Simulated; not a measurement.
# Ca2Ba2C2F6, a composed functional: a self-consistent calculation at fixed positions

Program: an electronic-structure code (development build), plane waves with its own PAW datasets. The cell is a known structure type with other elements put in, then strained and with its atoms displaced. It was generated, and needn't be a real material.

## Input

Lengths are in Å, energies in eV and positions fractional. Keys for the starting density, mixing and convergence are left out.

```yaml
crystal:
  lattice:
    - [5.592309, 0.000178, 0.000705]
    - [-2.796001, 4.84249, -0.002516]
    - [0.001704, -0.006044, 13.500141]
  atoms:
    - { symbol: Ca, position: [0.327681, 0.646254, 0.300504] }
    - { symbol: Ca, position: [0.673396, 0.344735, 0.810958] }
    - { symbol: Ba, position: [0.324319, 0.674891, 0.996244] }
    - { symbol: Ba, position: [0.664263, 0.322051, 0.495623] }
    - { symbol: C, position: [0.993824, 0.980998, 0.422364] }
    - { symbol: C, position: [0.005266, 0.022209, 0.922774] }
    - { symbol: F, position: [0.137307, 0.849262, 0.42562] }
    - { symbol: F, position: [0.265596, 0.14811, 0.927869] }
    - { symbol: F, position: [0.106871, 0.272554, 0.423203] }
    - { symbol: F, position: [0.87176, 0.145028, 0.92099] }
    - { symbol: F, position: [0.733533, 0.871191, 0.413389] }
    - { symbol: F, position: [0.847064, 0.711847, 0.925844] }
kpoints:
  mp_grid: { grid: [4, 4, 2], shift: [0.0, 0.0, 0.5] }
magnetization:
  spin_polarized: false
scf:
  occupations: { method: gaussian, width: 0.157 }
  lower_state_search: "off"
hamiltonian:
  pseudopotentials: { kind: paw }
  xc: { exchange: r2scan, correlation: pbesol }
basis:
  ecutwfc: 500
```

## Result

- Free energy: -20955.6565 eV per cell, -1746.3047 eV per atom (its zero depends on the PAW datasets)
- Energy extrapolated to zero smearing: -20955.6098 eV per cell
- Valence electrons: 90
- k-points at the start of the run: 16
- Spin: not polarised

Electrons near each atom are the smooth valence density's integral over a sphere (radii in Å: Ca 1.40, Ba 1.40, C 1.06, F 0.96). The spheres may overlap, only waves up to 11 Å⁻¹ are summed, and the values aren't ionic charges.

| Atom | Electrons |
|---|---|
| Ca 1 | 8.27 |
| Ca 2 | 8.30 |
| Ba 3 | 7.31 |
| Ba 4 | 7.30 |
| C 5 | 5.63 |
| C 6 | 5.93 |
| F 7 | 6.92 |
| F 8 | 7.02 |
| F 9 | 6.86 |
| F 10 | 7.05 |
| F 11 | 7.01 |
| F 12 | 6.80 |

Long-wave Fourier components of the smooth valence density, as its integral over the cell times exp(-iG·r), in electrons:

| h k l | d, Å | Re | Im |
|---|---|---|---|
| 0 0 1 | 13.500 | 0.86 | -0.73 |
| 0 0 2 | 6.750 | 28.1 | 49.7 |
| 1 0 0 | 4.843 | 9.31 | 0.83 |
| 1 -1 0 | 4.843 | 6.43 | 1.39 |
| 0 1 0 | 4.843 | 5.35 | -0.79 |
| 0 1 -1 | 4.559 | -15.5 | -0.21 |
| 1 -1 1 | 4.559 | 16.2 | -0.06 |
| 1 0 -1 | 4.559 | 13.1 | -0.48 |
| 1 0 1 | 4.558 | -14.7 | -0.84 |
| 1 -1 -1 | 4.557 | -13.2 | -0.59 |
| 0 1 1 | 4.557 | 13.3 | -0.70 |
| 0 0 3 | 4.500 | 0.67 | 1.01 |
| 0 1 -2 | 3.936 | 10.6 | -10.6 |
| 1 -1 2 | 3.936 | 8.13 | 9.98 |

This state isn't known to be the ground state.
